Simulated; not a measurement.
# CdYb, revPBE: a self-consistent calculation at fixed positions

Program: an electronic-structure code (development build), plane waves with its own PAW datasets. The cell is a known structure type with other elements put in, at an estimated volume. It was generated, and needn't be a real material.

## Input

Lengths are in Å, energies in eV and positions fractional. Keys for the starting density, mixing and convergence are left out.

```yaml
crystal:
  lattice:
    - [3.657619, 0.0, 0.0]
    - [0.0, 3.657619, 0.0]
    - [0.0, 0.0, 3.657619]
  atoms:
    - { symbol: Cd, position: [0.0, 0.0, 0.0] }
    - { symbol: Yb, position: [0.5, 0.5, 0.5] }
kpoints:
  mp_grid: { grid: [5, 5, 5], shift: [0.5, 0.5, 0.5] }
magnetization:
  spin_polarized: false
scf:
  occupations: { method: fermi_dirac }
  lower_state_search: "off"
hamiltonian:
  pseudopotentials: { kind: paw }
  xc: revpbe
basis:
  ecutwfc: 420
```

## Result

- Free energy: -22064.5335 eV per cell, -11032.2668 eV per atom (its zero depends on the PAW datasets)
- Energy extrapolated to zero smearing: -22064.4735 eV per cell
- Valence electrons: 44
- k-points at the start of the run: 10
- Spin: not polarised

Electrons near each atom are the smooth valence density's integral over a sphere (radii in Å: Cd 1.40, Yb 1.40). The spheres may overlap, only waves up to 11 Å⁻¹ are summed, and the values aren't ionic charges.

| Atom | Electrons |
|---|---|
| Cd 1 | 18.86 |
| Yb 2 | 22.07 |

Long-wave Fourier components of the smooth valence density, as its integral over the cell times exp(-iG·r), in electrons:

| h k l | d, Å | Re | Im |
|---|---|---|---|
| 0 0 1 | 3.658 | -3.05 | 0.00 |
| 0 1 0 | 3.658 | -3.05 | 0.00 |
| 1 0 0 | 3.658 | -3.05 | 0.00 |
| 0 1 1 | 2.586 | 26.9 | 0.00 |
| 0 1 -1 | 2.586 | 26.9 | 0.00 |
| 1 0 1 | 2.586 | 26.9 | 0.00 |
| 1 0 -1 | 2.586 | 26.9 | 0.00 |
| 1 1 0 | 2.586 | 26.9 | 0.00 |
| 1 -1 0 | 2.586 | 26.9 | 0.00 |
| 1 1 1 | 2.112 | -2.90 | 0.00 |
| 1 1 -1 | 2.112 | -2.90 | 0.00 |
| 1 -1 1 | 2.112 | -2.90 | 0.00 |
| 1 -1 -1 | 2.112 | -2.90 | 0.00 |
| 0 0 2 | 1.829 | 18.9 | 0.00 |

This state isn't known to be the ground state.
